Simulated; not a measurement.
# Sr2Fe2O6, PBEsol +U: a self-consistent calculation at fixed positions

Program: an electronic-structure code (development build), plane waves with its own PAW datasets. The cell is a known structure type with other elements put in, at an estimated volume. It was generated, and needn't be a real material.

## Input

Lengths are in Å, energies in eV and positions fractional. Keys for the starting density, mixing and convergence are left out.

```yaml
crystal:
  lattice:
    - [3.887182, 0.0, 3.887182]
    - [0.0, 3.887182, 0.0]
    - [3.887182, 0.0, -3.887182]
  atoms:
    - { symbol: Sr, position: [0.0, 0.5, 0.5] }
    - { symbol: Sr, position: [0.5, 0.5, 0.0] }
    - { symbol: Fe, position: [0.0, 0.0, 0.0] }
    - { symbol: Fe, position: [0.5, 0.0, 0.5] }
    - { symbol: O, position: [0.25, 0.0, 0.25] }
    - { symbol: O, position: [0.75, 0.0, 0.75] }
    - { symbol: O, position: [0.0, 0.5, 0.0] }
    - { symbol: O, position: [0.5, 0.5, 0.5] }
    - { symbol: O, position: [0.25, 0.0, 0.75] }
    - { symbol: O, position: [0.75, 0.0, 0.25] }
kpoints:
  mp_grid: { grid: [4, 5, 4], shift: [0.0, 0.0, 0.0] }
magnetization:
  spin_polarized: true
scf:
  occupations: { method: fermi_dirac }
hamiltonian:
  pseudopotentials: { kind: paw }
  xc: pbesol
  hubbard:
    projectors: all-electron-ortho-atomic
    sites: [{ species: Fe, l: d, u_eff: 1.18 }]
    double_counting: amf
basis:
  ecutwfc: 420
```

## Result

- Free energy: -19252.6407 eV per cell, -1925.2641 eV per atom (its zero depends on the PAW datasets)
- Energy extrapolated to zero smearing: -19252.6014 eV per cell
- Valence electrons: 88
- k-points at the start of the run: 18
- Spin: collinear
- Total spin moment of the cell: about 7.0 μB

Electrons near each atom are the smooth valence density's integral over a sphere (radii in Å: Sr 1.40, Fe 1.40, O 0.95). The spheres may overlap, only waves up to 11 Å⁻¹ are summed, and the values aren't ionic charges. The spin moments are the program's own, from other spheres that don't overlap.

| Atom | Electrons | Spin moment, μB |
|---|---|---|
| Sr 1 | 8.05 | 0.01 |
| Sr 2 | 8.05 | 0.01 |
| Fe 3 | 16.48 | 2.68 |
| Fe 4 | 16.48 | 2.68 |
| O 5 | 5.62 | 0.17 |
| O 6 | 5.62 | 0.17 |
| O 7 | 5.62 | 0.16 |
| O 8 | 5.62 | 0.16 |
| O 9 | 5.62 | 0.17 |
| O 10 | 5.62 | 0.17 |

Long-wave Fourier components of the smooth valence density, as its integral over the cell times exp(-iG·r), in electrons:

| h k l | d, Å | Re | Im |
|---|---|---|---|
| 0 1 0 | 3.887 | 23.3 | 0.00 |
| 1 0 1 | 3.887 | 23.3 | 0.00 |
| 1 0 -1 | 3.887 | 23.3 | 0.00 |
| 0 0 2 | 2.749 | 21.1 | 0.00 |
| 1 1 1 | 2.749 | 21.1 | 0.00 |
| 1 1 -1 | 2.749 | 21.1 | 0.00 |
| 1 -1 1 | 2.749 | 21.1 | 0.00 |
| 1 -1 -1 | 2.749 | 21.1 | 0.00 |
| 2 0 0 | 2.749 | 21.1 | 0.00 |
| 0 1 2 | 2.244 | -8.30 | 0.00 |
| 0 1 -2 | 2.244 | -8.30 | 0.00 |
| 2 1 0 | 2.244 | -8.30 | 0.00 |
| 2 -1 0 | 2.244 | -8.30 | 0.00 |
| 0 2 0 | 1.944 | 37.6 | 0.00 |

This state isn't known to be the ground state.
